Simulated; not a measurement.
# Co2O6Li2, a composed functional: a self-consistent calculation at fixed positions

Program: an electronic-structure code (development build), plane waves with its own PAW datasets. The cell is a known structure type with other elements put in, at an estimated volume. It was generated, and needn't be a real material.

## Input

Lengths are in Å, energies in eV and positions fractional. Keys for the starting density, mixing and convergence are left out.

```yaml
crystal:
  lattice:
    - [2.480463, 4.296284, 0.0]
    - [-2.480463, 4.296284, 0.0]
    - [0.0, -2.864189, 4.454508]
  atoms:
    - { symbol: Co, position: [6.0e-05, 6.0e-05, 0.00018], spin: 3.0 }
    - { symbol: Co, position: [0.50006, 0.50006, 0.50018], spin: 3.0 }
    - { symbol: O, position: [0.11165, 0.35879, 0.19131] }
    - { symbol: O, position: [0.72087, 0.11165, 0.19131] }
    - { symbol: O, position: [0.35879, 0.72087, 0.19131] }
    - { symbol: O, position: [0.22087, 0.85879, 0.69131] }
    - { symbol: O, position: [0.85879, 0.61165, 0.69131] }
    - { symbol: O, position: [0.61165, 0.22087, 0.69131] }
    - { symbol: Li, position: [0.2803, 0.2803, 0.8409] }
    - { symbol: Li, position: [0.7803, 0.7803, 0.3409] }
kpoints:
  mp_grid: { grid: [5, 5, 4], shift: [0.0, 0.0, 0.0] }
magnetization:
  spin_polarized: true
scf:
  occupations: { method: cold, width: 0.0534 }
hamiltonian:
  pseudopotentials: { kind: paw }
  xc: { exchange: r2scan, correlation: pbe }
basis:
  ecutwfc: 500
```

## Result

- Free energy: -14078.9925 eV per cell, -1407.8993 eV per atom (its zero depends on the PAW datasets)
- Energy extrapolated to zero smearing: -14078.9927 eV per cell
- Valence electrons: 76
- k-points at the start of the run: 33
- Spin: collinear
- Total spin moment of the cell: about 4.0 μB

Electrons near each atom are the smooth valence density's integral over a sphere (radii in Å: Co 1.39, O 0.95, Li 1.40). The spheres may overlap, only waves up to 11 Å⁻¹ are summed, and the values aren't ionic charges. The spin moments are the program's own, from other spheres that don't overlap.

| Atom | Electrons | Spin moment, μB |
|---|---|---|
| Co 1 | 17.68 | 0.96 |
| Co 2 | 17.68 | 0.96 |
| O 3 | 5.60 | 0.29 |
| O 4 | 5.60 | 0.29 |
| O 5 | 5.60 | 0.29 |
| O 6 | 5.60 | 0.29 |
| O 7 | 5.60 | 0.29 |
| O 8 | 5.60 | 0.29 |
| Li 9 | 3.50 | 0.01 |
| Li 10 | 3.50 | 0.01 |

Long-wave Fourier components of the smooth valence density, as its integral over the cell times exp(-iG·r), in electrons:

| h k l | d, Å | Re | Im |
|---|---|---|---|
| 1 0 -1 | 3.614 | 26.6 | -3.45 |
| 0 1 -1 | 3.614 | 26.6 | -3.45 |
| 1 1 0 | 3.614 | 26.6 | 3.45 |
| 1 0 1 | 2.637 | 22.0 | -3.41 |
| 0 1 1 | 2.637 | 22.0 | -3.41 |
| 1 1 -2 | 2.637 | 22.0 | 3.41 |
| 2 1 -1 | 2.481 | 14.8 | 0.00 |
| 1 -1 0 | 2.481 | 14.8 | 0.00 |
| 1 2 -1 | 2.481 | 14.8 | 0.00 |
| 0 0 2 | 2.227 | 4.17 | -11.0 |
| 2 1 -2 | 2.167 | 14.8 | -5.74 |
| 1 -1 1 | 2.167 | 14.8 | 5.73 |
| 1 -1 -1 | 2.167 | -14.8 | 5.73 |
| 2 1 0 | 2.167 | -14.8 | -5.73 |

This state isn't known to be the ground state.
